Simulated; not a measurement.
# ZnAl2Se4, r2SCAN: a self-consistent calculation at fixed positions

Program: an electronic-structure code (development build), plane waves with its own PAW datasets. The cell is disordered. It was generated, and needn't be a real material. It carries a charge of +2 e.

## Input

Lengths are in Å, energies in eV and positions fractional. Keys for the starting density, mixing and convergence are left out.

```yaml
crystal:
  lattice:
    - [5.622086, -0.80505, -0.374159]
    - [-0.056162, 6.192982, -0.534821]
    - [-0.173204, -0.081866, 5.181712]
  atoms:
    - { symbol: Zn, position: [0.398371, 0.175891, 0.404639] }
    - { symbol: Al, position: [0.659093, 0.512953, 0.827772] }
    - { symbol: Se, position: [0.360078, 0.633911, 0.298833] }
    - { symbol: Se, position: [0.800875, 0.930836, 0.516726] }
    - { symbol: Se, position: [0.133819, 0.330752, 0.832589] }
    - { symbol: Se, position: [0.032814, 0.892606, 0.032642] }
    - { symbol: Al, position: [0.887437, 0.361707, 0.308105] }
kpoints:
  mp_grid: { grid: [3, 3, 4], shift: [0.5, 0.0, 0.0] }
magnetization:
  spin_polarized: false
scf:
  occupations: { method: fermi_dirac }
  lower_state_search: "off"
hamiltonian:
  pseudopotentials: { kind: paw }
  xc: r2scan
total_charge: 2
basis:
  ecutwfc: 500
```

## Result

- Free energy: -26328.0857 eV per cell, -3761.1551 eV per atom (its zero depends on the PAW datasets)
- Energy extrapolated to zero smearing: -26328.0203 eV per cell
- Valence electrons: 80
- k-points at the start of the run: 19
- Spin: not polarised

Electrons near each atom are the smooth valence density's integral over a sphere (radii in Å: Zn 1.40, Al 1.40, Se 1.40). The spheres may overlap, only waves up to 11 Å⁻¹ are summed, and the values aren't ionic charges.

| Atom | Electrons |
|---|---|
| Zn 1 | 10.66 |
| Al 2 | 1.41 |
| Se 3 | 14.55 |
| Se 4 | 14.54 |
| Se 5 | 14.62 |
| Se 6 | 14.51 |
| Al 7 | 1.46 |

Long-wave Fourier components of the smooth valence density, as the integral over the cell of the density times exp(-iG·r), in electrons:

| h k l | d, Å | Re | Im |
|---|---|---|---|
| 0 1 0 | 6.109 | 9.38 | 2.29 |
| 1 0 0 | 5.596 | 10.5 | -14.6 |
| 0 0 1 | 5.126 | -5.87 | -8.38 |
| 1 -1 0 | 4.489 | 20.8 | 14.3 |
| 0 1 -1 | 4.175 | -20.2 | 2.32 |
| 1 0 -1 | 4.012 | 26.6 | -27.3 |
| 1 1 0 | 3.840 | 1.99 | 18.1 |
| 0 1 1 | 3.718 | 7.87 | 0.71 |
| 1 0 1 | 3.584 | 13.8 | 4.78 |
| 1 -1 -1 | 3.384 | 6.55 | -12.4 |
| 1 -1 1 | 3.369 | -4.85 | -4.01 |
| 1 1 -1 | 3.323 | 4.19 | 7.23 |
| 0 2 0 | 3.054 | -2.24 | 11.1 |
| 1 -2 0 | 2.876 | 16.1 | -16.4 |

This state isn't known to be the ground state.
